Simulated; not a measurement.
# Cu2Ce2Si2, r2SCAN: a self-consistent calculation at fixed positions

Program: an electronic-structure code (development build), plane waves with its own PAW datasets. The cell is a known structure type with other elements put in, at an estimated volume. It was generated, and needn't be a real material.

## Input

Lengths are in Å, energies in eV and positions fractional. Keys for the starting density, mixing and convergence are left out.

```yaml
crystal:
  lattice:
    - [2.159394, 3.740177, 0.0]
    - [-2.159394, 3.740177, 0.0]
    - [0.0, 0.0, 7.411581]
  atoms:
    - { symbol: Cu, position: [0.3333, 0.3334, 0.25] }
    - { symbol: Cu, position: [0.6666, 0.6667, 0.75] }
    - { symbol: Ce, position: [0.0, 0.0, 0.0] }
    - { symbol: Ce, position: [0.0, 0.0, 0.5] }
    - { symbol: Si, position: [0.3333, 0.3334, 0.75] }
    - { symbol: Si, position: [0.6666, 0.6667, 0.25] }
kpoints:
  mp_grid: { grid: [5, 5, 3], shift: [0.0, 0.0, 0.0] }
magnetization:
  spin_polarized: false
scf:
  occupations: { method: gaussian, width: 0.0177 }
  lower_state_search: standard
hamiltonian:
  pseudopotentials: { kind: paw }
  xc: r2scan
basis:
  ecutwfc: 500
```

## Result

- Free energy: -27723.1448 eV per cell, -4620.5241 eV per atom (its zero depends on the PAW datasets)
- Energy extrapolated to zero smearing: -27723.1429 eV per cell
- Valence electrons: 70
- k-points at the start of the run: 18
- Spin: not polarised

Electrons near each atom are the smooth valence density's integral over a sphere (radii in Å: Cu 1.40, Ce 1.40, Si 1.40). The spheres may overlap, only waves up to 11 Å⁻¹ are summed, and the values aren't ionic charges.

| Atom | Electrons |
|---|---|
| Cu 1 | 18.60 |
| Cu 2 | 18.60 |
| Ce 3 | 9.30 |
| Ce 4 | 9.30 |
| Si 5 | 3.43 |
| Si 6 | 3.43 |

Long-wave Fourier components of the smooth valence density, as its integral over the cell times exp(-iG·r), in electrons:

| h k l | d, Å | Re | Im |
|---|---|---|---|
| 0 1 0 | 3.740 | -5.33 | 0.01 |
| 1 0 0 | 3.740 | -5.33 | -0.01 |
| 1 1 0 | 3.740 | -5.32 | 0.00 |
| 0 0 2 | 3.706 | -22.9 | 0.00 |
| 0 1 1 | 3.339 | -23.9 | 0.01 |
| 0 1 -1 | 3.339 | 23.9 | -0.01 |
| 1 0 1 | 3.339 | -23.9 | -0.01 |
| 1 0 -1 | 3.339 | 23.9 | 0.01 |
| 1 1 1 | 3.339 | 23.9 | 0.00 |
| 1 1 -1 | 3.339 | -23.9 | 0.00 |
| 0 1 2 | 2.632 | 21.2 | 0.00 |
| 0 1 -2 | 2.632 | 21.2 | 0.00 |
| 1 0 2 | 2.632 | 21.2 | 0.00 |
| 1 0 -2 | 2.632 | 21.2 | 0.00 |

This state isn't known to be the ground state.
